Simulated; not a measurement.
# Si2Co2Eu, PBE: a self-consistent calculation at fixed positions

Program: an electronic-structure code (development build), plane waves with its own PAW datasets. The cell is a known structure type with other elements put in, at an estimated volume. It was generated, and needn't be a real material.

## Input

Lengths are in Å, energies in eV and positions fractional. Keys for the starting density, mixing and convergence are left out.

```yaml
crystal:
  lattice:
    - [4.17345251, 0.0, 0.0]
    - [-2.08672576, 3.61431937, 0.0]
    - [0.0, 0.0, 6.54719572]
  atoms:
    - { symbol: Si, position: [0.3333, 0.6667, 0.2599] }
    - { symbol: Si, position: [0.6667, 0.3333, 0.7401] }
    - { symbol: Co, position: [0.3333, 0.6667, 0.6444], spin: 3.0 }
    - { symbol: Co, position: [0.6667, 0.3333, 0.3556], spin: 3.0 }
    - { symbol: Eu, position: [0.0, 0.0, 0.0], spin: 7.0 }
kpoints:
  mp_grid: { grid: [5, 5, 3], shift: [0.0, 0.0, 0.0] }
magnetization:
  spin_polarized: true
scf:
  occupations: { method: fermi_dirac }
hamiltonian:
  pseudopotentials: { kind: paw }
  xc: pbe
basis:
  ecutwfc: 420
```

## Result

- Free energy: -20290.6911 eV per cell, -4058.1382 eV per atom (its zero depends on the PAW datasets)
- Energy extrapolated to zero smearing: -20290.5753 eV per cell
- Valence electrons: 59
- k-points at the start of the run: 24
- Spin: collinear
- Total spin moment of the cell: about 8.1 μB

Electrons near each atom are the smooth valence density's integral over a sphere (radii in Å: Si 1.40, Co 1.39, Eu 1.40). The spheres may overlap, only waves up to 11 Å⁻¹ are summed, and the values aren't ionic charges. The spin moments are the program's own, from other spheres that don't overlap.

| Atom | Electrons | Spin moment, μB |
|---|---|---|
| Si 1 | 3.36 | -0.04 |
| Si 2 | 3.36 | -0.04 |
| Co 3 | 16.45 | 0.76 |
| Co 4 | 16.45 | 0.76 |
| Eu 5 | 14.82 | 6.50 |

Long-wave Fourier components of the smooth valence density, as its integral over the cell times exp(-iG·r), in electrons:

| h k l | d, Å | Re | Im |
|---|---|---|---|
| 0 0 1 | 6.547 | -5.18 | 0.00 |
| 1 0 0 | 3.614 | -4.13 | 0.00 |
| 0 1 0 | 3.614 | -4.13 | 0.00 |
| 1 -1 0 | 3.614 | -4.15 | 0.00 |
| 0 0 2 | 3.274 | 1.37 | 0.00 |
| 1 0 1 | 3.164 | 33.6 | 0.00 |
| 1 0 -1 | 3.164 | 2.52 | 0.00 |
| 0 1 1 | 3.164 | 2.52 | 0.00 |
| 0 1 -1 | 3.164 | 33.6 | 0.00 |
| 1 -1 1 | 3.164 | 2.54 | 0.00 |
| 1 -1 -1 | 3.164 | 33.6 | 0.00 |
| 0 1 2 | 2.426 | 29.4 | 0.00 |
| 0 1 -2 | 2.426 | -7.53 | 0.00 |
| 1 0 2 | 2.426 | -7.53 | 0.00 |

This state isn't known to be the ground state.
